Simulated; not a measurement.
# MgSb4S8, a composed functional: a self-consistent calculation at fixed positions

Program: an electronic-structure code (development build), plane waves with its own PAW datasets. The cell is a crystal's, with a point defect. It was generated, and needn't be a real material.

## Input

Lengths are in Å, energies in eV and positions fractional. Keys for the starting density, mixing and convergence are left out.

```yaml
crystal:
  lattice:
    - [-0.013453, 5.512327, 5.562713]
    - [5.488888, 0.008564, 5.540695]
    - [5.477361, 5.478782, 0.020092]
  atoms:
    - { symbol: Mg, position: [0.248992, 0.243743, 0.255926] }
    - { symbol: Sb, position: [0.614297, 0.641107, 0.62001] }
    - { symbol: Sb, position: [0.111267, 0.660883, 0.589469] }
    - { symbol: Sb, position: [0.657418, 0.620938, 0.114884] }
    - { symbol: Sb, position: [0.611694, 0.09963, 0.643913] }
    - { symbol: S, position: [0.377721, 0.343077, 0.405261] }
    - { symbol: S, position: [0.39868, 0.852261, 0.891401] }
    - { symbol: S, position: [0.374591, 0.411562, 0.852262] }
    - { symbol: S, position: [0.839779, 0.406311, 0.893894] }
    - { symbol: S, position: [0.838386, 0.371812, 0.406357] }
    - { symbol: S, position: [0.845884, 0.876999, 0.862778] }
    - { symbol: S, position: [0.371366, 0.871313, 0.359966] }
    - { symbol: S, position: [0.841611, 0.902549, 0.371377] }
kpoints:
  mp_grid: { grid: [3, 3, 3], shift: [0.0, 0.0, 0.0] }
magnetization:
  spin_polarized: false
scf:
  occupations: { method: fermi_dirac }
  lower_state_search: "off"
hamiltonian:
  pseudopotentials: { kind: paw }
  xc:
    exchange: { pbe: { weight: 1.0, kappa: 0.503, mu: 0.2019 } }
    correlation: pbesol
basis:
  ecutwfc: 420
```

## Result

- Free energy: -34992.0589 eV per cell, -2691.6968 eV per atom (its zero depends on the PAW datasets)
- Energy extrapolated to zero smearing: -34991.9425 eV per cell
- Valence electrons: 118
- k-points at the start of the run: 14
- Spin: not polarised

Electrons near each atom are the smooth valence density's integral over a sphere (radii in Å: Mg 1.40, Sb 1.40, S 1.32). The spheres may overlap, only waves up to 11 Å⁻¹ are summed, and the values aren't ionic charges.

| Atom | Electrons |
|---|---|
| Mg 1 | 9.00 |
| Sb 2 | 12.95 |
| Sb 3 | 12.88 |
| Sb 4 | 13.08 |
| Sb 5 | 13.04 |
| S 6 | 5.28 |
| S 7 | 5.25 |
| S 8 | 5.25 |
| S 9 | 5.25 |
| S 10 | 5.29 |
| S 11 | 5.33 |
| S 12 | 5.34 |
| S 13 | 5.21 |

Long-wave Fourier components of the smooth valence density, as its integral over the cell times exp(-iG·r), in electrons:

| h k l | d, Å | Re | Im |
|---|---|---|---|
| 1 0 0 | 6.386 | -20.4 | 13.5 |
| 1 1 1 | 6.365 | -18.8 | -12.0 |
| 0 1 0 | 6.352 | -14.0 | 14.0 |
| 0 0 1 | 6.334 | -19.7 | 9.42 |
| 1 1 0 | 5.542 | -11.7 | -0.78 |
| 1 0 1 | 5.491 | -10.3 | -0.28 |
| 0 1 1 | 5.490 | -12.8 | 0.14 |
| 2 1 1 | 3.916 | 7.68 | -3.30 |
| 1 0 -1 | 3.901 | 8.22 | 7.47 |
| 1 2 1 | 3.899 | 8.31 | -6.20 |
| 1 -1 0 | 3.891 | 8.03 | -2.39 |
| 0 1 -1 | 3.886 | 6.95 | -2.41 |
| 1 1 2 | 3.873 | 7.33 | 1.03 |
| 2 1 0 | 3.345 | 17.9 | 16.4 |

This state isn't known to be the ground state.
